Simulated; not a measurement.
# RbF3Cr, r2SCANh: a self-consistent calculation at fixed positions

Program: an electronic-structure code (development build), plane waves with its own PAW datasets. The cell is a known structure type with other elements put in, at an estimated volume. It was generated, and needn't be a real material.

## Input

Lengths are in Å, energies in eV and positions fractional. Keys for the starting density, mixing and convergence are left out.

```yaml
crystal:
  lattice:
    - [4.212176, 0.0, 0.0]
    - [0.0, 4.212176, 0.0]
    - [0.0, 0.0, 4.212176]
  atoms:
    - { symbol: Rb, position: [0.0, 0.0, 0.0] }
    - { symbol: F, position: [0.5, 0.5, 0.0] }
    - { symbol: F, position: [0.0, 0.5, 0.5] }
    - { symbol: F, position: [0.5, 0.0, 0.5] }
    - { symbol: Cr, position: [0.5, 0.5, 0.5], spin: 3.0 }
kpoints:
  mp_grid: { grid: [3, 3, 3], shift: [0, 0, 0] }
magnetization:
  spin_polarized: true
scf:
  occupations: { method: fermi_dirac }
hamiltonian:
  pseudopotentials: { kind: paw }
  xc: r2scanh
basis:
  ecutwfc: 500
```

## Result

The hybrid ran on the mesh above. Its free energy and density were then corrected to a 4×4×4 mesh, by adding the change that an r2SCAN run showed between the two meshes.

- Free energy: -9094.3369 eV per cell, -1818.8674 eV per atom (its zero depends on the PAW datasets)
- Valence electrons: 44
- k-points at the start of the run: 4
- Spin: collinear
- Total spin moment of the cell: about 4.0 μB

Electrons near each atom are the smooth valence density's integral over a sphere (radii in Å: Rb 1.40, F 0.96, Cr 1.40). The spheres may overlap, only waves up to 11 Å⁻¹ are summed, and the values aren't ionic charges. The spin moments are the program's own, from other spheres that don't overlap.

| Atom | Electrons | Spin moment, μB |
|---|---|---|
| Rb 1 | 7.47 | 0.00 |
| F 2 | 6.76 | 0.01 |
| F 3 | 6.76 | 0.01 |
| F 4 | 6.76 | 0.01 |
| Cr 5 | 13.19 | 3.31 |

Long-wave Fourier components of the smooth valence density, as the integral over the cell of the density times exp(-iG·r), in electrons:

| h k l | d, Å | Re | Im |
|---|---|---|---|
| 0 0 1 | 4.212 | -11.5 | 0.00 |
| 0 1 0 | 4.212 | -11.5 | 0.00 |
| 1 0 0 | 4.212 | -11.5 | 0.00 |
| 0 1 1 | 2.978 | 7.94 | 0.00 |
| 0 1 -1 | 2.978 | 7.94 | 0.00 |
| 1 0 1 | 2.978 | 7.94 | 0.00 |
| 1 0 -1 | 2.978 | 7.94 | 0.00 |
| 1 1 0 | 2.978 | 7.94 | 0.00 |
| 1 -1 0 | 2.978 | 7.94 | 0.00 |
| 1 1 1 | 2.432 | 9.35 | 0.00 |
| 1 1 -1 | 2.432 | 9.35 | 0.00 |
| 1 -1 1 | 2.432 | 9.35 | 0.00 |
| 1 -1 -1 | 2.432 | 9.35 | 0.00 |
| 0 0 2 | 2.106 | 22.0 | 0.00 |

This state isn't known to be the ground state. The atoms' spin moments are those before the correction to the finer mesh. A hybrid can settle in a wrong state on a partly filled d or f shell, so these values are doubtful.
